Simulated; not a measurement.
# Se8Li2, revPBE: a self-consistent calculation at fixed positions

Program: an electronic-structure code (development build), plane waves with its own PAW datasets. The cell is a known structure type with other elements put in, at an estimated volume, with no exact symmetry. It was generated, and needn't be a real material.

## Input

Lengths are in Å, energies in eV and positions fractional. Keys for the starting density, mixing and convergence are left out.

```yaml
crystal:
  lattice:
    - [6.0374779, -0.20164868, 4.9083791]
    - [-0.15227023, 6.39473911, -0.07681633]
    - [-2.01746965, -0.00964329, 4.87123518]
  atoms:
    - { symbol: Se, position: [0.343163, 0.747636, 0.586413] }
    - { symbol: Se, position: [0.654969, 0.243356, 0.41368] }
    - { symbol: Se, position: [0.839257, 0.02969, 0.29179] }
    - { symbol: Se, position: [0.177743, 0.521599, 0.699852] }
    - { symbol: Se, position: [0.180284, 0.971216, 0.697178] }
    - { symbol: Se, position: [0.831295, 0.474412, 0.310675] }
    - { symbol: Li, position: [0.200113, 0.247137, 0.129982] }
    - { symbol: Li, position: [0.804767, 0.751409, 0.856911] }
    - { symbol: Se, position: [0.622782, 0.253329, 0.822246] }
    - { symbol: Se, position: [0.373168, 0.757894, 0.19082] }
kpoints:
  mp_grid: { grid: [3, 3, 4], shift: [0.0, 0.0, 0.5] }
magnetization:
  spin_polarized: false
scf:
  occupations: { method: fermi_dirac }
  lower_state_search: "off"
hamiltonian:
  pseudopotentials: { kind: paw }
  xc: revpbe
basis:
  ecutwfc: 420
```

## Result

- Free energy: -44187.3558 eV per cell, -4418.7356 eV per atom (its zero depends on the PAW datasets)
- Energy extrapolated to zero smearing: -44187.2727 eV per cell
- Valence electrons: 134
- k-points at the start of the run: 18
- Spin: not polarised

Electrons near each atom are the smooth valence density's integral over a sphere (radii in Å: Se 1.40, Li 1.40). The spheres may overlap, only waves up to 11 Å⁻¹ are summed, and the values aren't ionic charges.

| Atom | Electrons |
|---|---|
| Se 1 | 16.95 |
| Se 2 | 16.45 |
| Se 3 | 15.42 |
| Se 4 | 15.81 |
| Se 5 | 15.58 |
| Se 6 | 15.59 |
| Li 7 | 2.28 |
| Li 8 | 2.25 |
| Se 9 | 15.26 |
| Se 10 | 15.37 |

Long-wave Fourier components of the smooth valence density, as its integral over the cell times exp(-iG·r), in electrons:

| h k l | d, Å | Re | Im |
|---|---|---|---|
| 1 0 0 | 7.448 | -7.88 | -1.68 |
| 0 1 0 | 6.388 | 0.72 | -0.44 |
| 0 0 1 | 5.052 | -26.6 | -0.24 |
| 1 -1 0 | 4.981 | -45.6 | -0.34 |
| 1 0 1 | 4.880 | 34.0 | -0.82 |
| 1 1 0 | 4.727 | 44.6 | -0.59 |
| 0 1 1 | 3.985 | 0.52 | -2.83 |
| 0 1 -1 | 3.941 | 1.69 | 0.76 |
| 1 -1 1 | 3.923 | 29.8 | 0.43 |
| 1 1 1 | 3.834 | -28.5 | 0.73 |
| 2 0 0 | 3.724 | -39.4 | 2.44 |
| 1 0 -1 | 3.716 | -34.7 | 2.48 |
| 2 0 1 | 3.516 | 60.2 | -4.50 |
| 2 -1 0 | 3.294 | 40.4 | 2.17 |

This state isn't known to be the ground state.
